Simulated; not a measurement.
# BCN, PBE: a self-consistent calculation at fixed positions

Program: an electronic-structure code (development build), plane waves with its own PAW datasets. The cell is a crystal's, with a point defect. It was generated, and needn't be a real material.

## Input

Lengths are in Å, energies in eV and positions fractional. Keys for the starting density, mixing and convergence are left out.

```yaml
crystal:
  lattice:
    - [2.516012, 0.002326, -0.004122]
    - [0.002302, 2.491824, 0.001078]
    - [-0.005849, 0.001545, 3.572392]
  atoms:
    - { symbol: B, position: [0.599581, 0.994688, 0.094167] }
    - { symbol: C, position: [0.03597, 0.048754, 0.866794] }
    - { symbol: "N", position: [0.561952, 0.559586, 0.410342] }
kpoints:
  mp_grid: { grid: [7, 7, 5], shift: [0.0, 0.0, 0.0] }
magnetization:
  spin_polarized: false
scf:
  occupations: { method: fermi_dirac }
  lower_state_search: "off"
hamiltonian:
  pseudopotentials: { kind: paw }
  xc: pbe
basis:
  ecutwfc: 420
```

## Result

- Free energy: -784.8275 eV per cell, -261.6092 eV per atom (its zero depends on the PAW datasets)
- Energy extrapolated to zero smearing: -784.8097 eV per cell
- Valence electrons: 12
- k-points at the start of the run: 123
- Spin: not polarised

Electrons near each atom are the smooth valence density's integral over a sphere (radii in Å: B 1.15, C 1.06, N 1.02). The spheres may overlap, only waves up to 11 Å⁻¹ are summed, and the values aren't ionic charges.

| Atom | Electrons |
|---|---|
| B 1 | 4.17 |
| C 2 | 3.87 |
| N 3 | 4.64 |

Long-wave Fourier components of the smooth valence density, as the integral over the cell of the density times exp(-iG·r), in electrons:

| h k l | d, Å | Re | Im |
|---|---|---|---|
| 0 0 1 | 3.572 | 0.09 | -0.93 |
| 1 0 0 | 2.516 | -1.70 | 1.27 |
| 0 1 0 | 2.492 | 0.26 | 0.47 |
| 1 0 -1 | 2.060 | 1.29 | -2.61 |
| 1 0 1 | 2.054 | 2.91 | 1.56 |
| 0 1 1 | 2.045 | 3.75 | 0.69 |
| 0 1 -1 | 2.043 | 2.34 | -2.44 |
| 0 0 2 | 1.786 | 0.93 | 2.02 |
| 1 1 0 | 1.772 | 1.59 | -1.27 |
| 1 -1 0 | 1.769 | 2.16 | 0.28 |
| 1 1 -1 | 1.589 | -0.24 | 0.68 |
| 1 -1 -1 | 1.587 | -0.76 | 0.39 |
| 1 1 1 | 1.587 | -0.69 | 0.59 |
| 1 -1 1 | 1.583 | -0.65 | 0.00 |

This state isn't known to be the ground state.
